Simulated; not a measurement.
# Sr2Co2O6, r2SCAN +U: a self-consistent calculation at fixed positions

Program: an electronic-structure code (development build), plane waves with its own PAW datasets. The cell matches entry 1551939 of the Crystallography Open Database, at 1.028 times its volume per atom.

## Input

Lengths are in Å, energies in eV and positions fractional. Keys for the starting density, mixing and convergence are left out.

```yaml
crystal:
  lattice:
    - [3.863845, 0.0, 0.0]
    - [0.0, 3.863845, 0.0]
    - [0.0, 0.0, 7.72769]
  atoms:
    - { symbol: Sr, position: [0.0, 0.0, 0.0] }
    - { symbol: Sr, position: [0.0, 0.0, 0.5] }
    - { symbol: Co, position: [0.5, 0.5, 0.25], spin: 3.0 }
    - { symbol: Co, position: [0.5, 0.5, 0.75], spin: 3.0 }
    - { symbol: O, position: [0.5, 0.5, 0.0] }
    - { symbol: O, position: [0.5, 0.5, 0.5] }
    - { symbol: O, position: [0.0, 0.5, 0.25] }
    - { symbol: O, position: [0.0, 0.5, 0.75] }
    - { symbol: O, position: [0.5, 0.0, 0.25] }
    - { symbol: O, position: [0.5, 0.0, 0.75] }
kpoints:
  mp_grid: { grid: [5, 5, 3], shift: [0.5, 0.5, 0.5] }
magnetization:
  spin_polarized: true
scf:
  occupations: { method: fermi_dirac }
hamiltonian:
  pseudopotentials: { kind: paw }
  xc: r2scan
  hubbard:
    projectors: all-electron-ortho-atomic
    sites: [{ species: Co, l: d, u_eff: 1.22 }]
    double_counting: amf
basis:
  ecutwfc: 500
```

## Result

- Free energy: -20789.0582 eV per cell, -2078.9058 eV per atom (its zero depends on the PAW datasets)
- Energy extrapolated to zero smearing: -20789.0022 eV per cell
- Valence electrons: 90
- k-points at the start of the run: 38 (the crystal's symmetry wasn't imposed)
- Spin: collinear
- Total spin moment of the cell: about 5.4 μB

Electrons near each atom are the smooth valence density's integral over a sphere (radii in Å: Sr 1.40, Co 1.39, O 0.95). The spheres may overlap, only waves up to 11 Å⁻¹ are summed, and the values aren't ionic charges. The spin moments are the program's own, from other spheres that don't overlap.

| Atom | Electrons | Spin moment, μB |
|---|---|---|
| Sr 1 | 7.98 | 0.00 |
| Sr 2 | 7.98 | 0.00 |
| Co 3 | 17.41 | 2.14 |
| Co 4 | 17.41 | 2.14 |
| O 5 | 5.68 | 0.09 |
| O 6 | 5.68 | 0.09 |
| O 7 | 5.67 | 0.15 |
| O 8 | 5.67 | 0.15 |
| O 9 | 5.67 | 0.15 |
| O 10 | 5.67 | 0.15 |

Long-wave Fourier components of the smooth valence density, as its integral over the cell times exp(-iG·r), in electrons:

| h k l | d, Å | Re | Im |
|---|---|---|---|
| 0 0 2 | 3.864 | -25.5 | 0.00 |
| 0 1 0 | 3.864 | -25.5 | 0.00 |
| 1 0 0 | 3.864 | -25.5 | 0.00 |
| 0 1 2 | 2.732 | 23.2 | 0.00 |
| 0 1 -2 | 2.732 | 23.2 | 0.00 |
| 1 0 2 | 2.732 | 23.2 | 0.00 |
| 1 0 -2 | 2.732 | 23.2 | 0.00 |
| 1 1 0 | 2.732 | 23.1 | 0.00 |
| 1 -1 0 | 2.732 | 23.1 | 0.00 |
| 1 1 1 | 2.576 | 0.00 | -0.06 |
| 1 1 -1 | 2.576 | 0.00 | 0.06 |
| 1 -1 1 | 2.576 | 0.00 | 0.06 |
| 1 -1 -1 | 2.576 | 0.00 | -0.06 |
| 1 1 2 | 2.231 | 6.08 | 0.00 |

This state isn't known to be the ground state.
